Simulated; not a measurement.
# Ca2Mg4Bi4, PBE: a self-consistent calculation at fixed positions

Program: an electronic-structure code (development build), plane waves with its own PAW datasets. The cell is a slab in vacuum. It was generated, and needn't be a real material.

## Input

Lengths are in Å, energies in eV and positions fractional. Keys for the starting density, mixing and convergence are left out.

```yaml
crystal:
  lattice:
    - [4.868806, 0.0, 0.0]
    - [-2.355866, -4.156826, 0.0]
    - [0.0, 0.0, 23.810129]
  atoms:
    - { symbol: Ca, position: [0.967639, 0.995815, 0.160664] }
    - { symbol: Ca, position: [0.866103, 0.96802, 0.486678] }
    - { symbol: Mg, position: [0.696676, 0.333523, 0.035981] }
    - { symbol: Mg, position: [0.5928, 0.348467, 0.366119] }
    - { symbol: Mg, position: [0.217587, 0.670334, 0.28857] }
    - { symbol: Mg, position: [0.250187, 0.751056, 0.60926] }
    - { symbol: Bi, position: [0.630577, 0.340906, 0.245222] }
    - { symbol: Bi, position: [0.539774, 0.384835, 0.555713] }
    - { symbol: Bi, position: [0.340055, 0.652147, 0.091185] }
    - { symbol: Bi, position: [0.243032, 0.72121, 0.406456] }
kpoints:
  mp_grid: { grid: [4, 4, 1], shift: [0.0, 0.0, 0.0] }
magnetization:
  spin_polarized: false
scf:
  occupations: { method: fermi_dirac }
  lower_state_search: "off"
hamiltonian:
  pseudopotentials: { kind: paw }
  xc: pbe
basis:
  ecutwfc: 420
```

## Result

- Free energy: -60918.0233 eV per cell, -6091.8023 eV per atom (its zero depends on the PAW datasets)
- Energy extrapolated to zero smearing: -60918.0056 eV per cell
- Valence electrons: 120
- k-points at the start of the run: 10
- Spin: not polarised

Electrons near each atom are the smooth valence density's integral over a sphere (radii in Å: Ca 1.40, Mg 1.40, Bi 1.40). The spheres may overlap, only waves up to 11 Å⁻¹ are summed, and the values aren't ionic charges.

| Atom | Electrons |
|---|---|
| Ca 1 | 8.37 |
| Ca 2 | 8.41 |
| Mg 3 | 8.68 |
| Mg 4 | 8.89 |
| Mg 5 | 8.91 |
| Mg 6 | 8.70 |
| Bi 7 | 13.03 |
| Bi 8 | 12.98 |
| Bi 9 | 12.96 |
| Bi 10 | 13.05 |

Long-wave Fourier components of the smooth valence density, as its integral over the cell times exp(-iG·r), in electrons:

| h k l | d, Å | Re | Im |
|---|---|---|---|
| 0 0 1 | 23.810 | -25.0 | -48.2 |
| 0 0 2 | 11.905 | 14.3 | -16.5 |
| 0 0 3 | 7.937 | 0.47 | -0.73 |
| 0 0 4 | 5.952 | -6.25 | -22.1 |
| 0 0 5 | 4.762 | 7.42 | -7.10 |
| 1 0 0 | 4.236 | -19.1 | -6.48 |
| 1 0 1 | 4.170 | 4.95 | 11.3 |
| 1 0 -1 | 4.170 | 4.67 | 2.64 |
| 1 -1 0 | 4.167 | -19.1 | -14.1 |
| 0 1 0 | 4.157 | -20.3 | 6.31 |
| 1 -1 1 | 4.104 | -4.26 | 20.0 |
| 1 -1 -1 | 4.104 | 5.29 | 0.59 |
| 0 1 1 | 4.095 | 0.38 | 2.43 |
| 0 1 -1 | 4.095 | 1.09 | -15.5 |

This state isn't known to be the ground state.
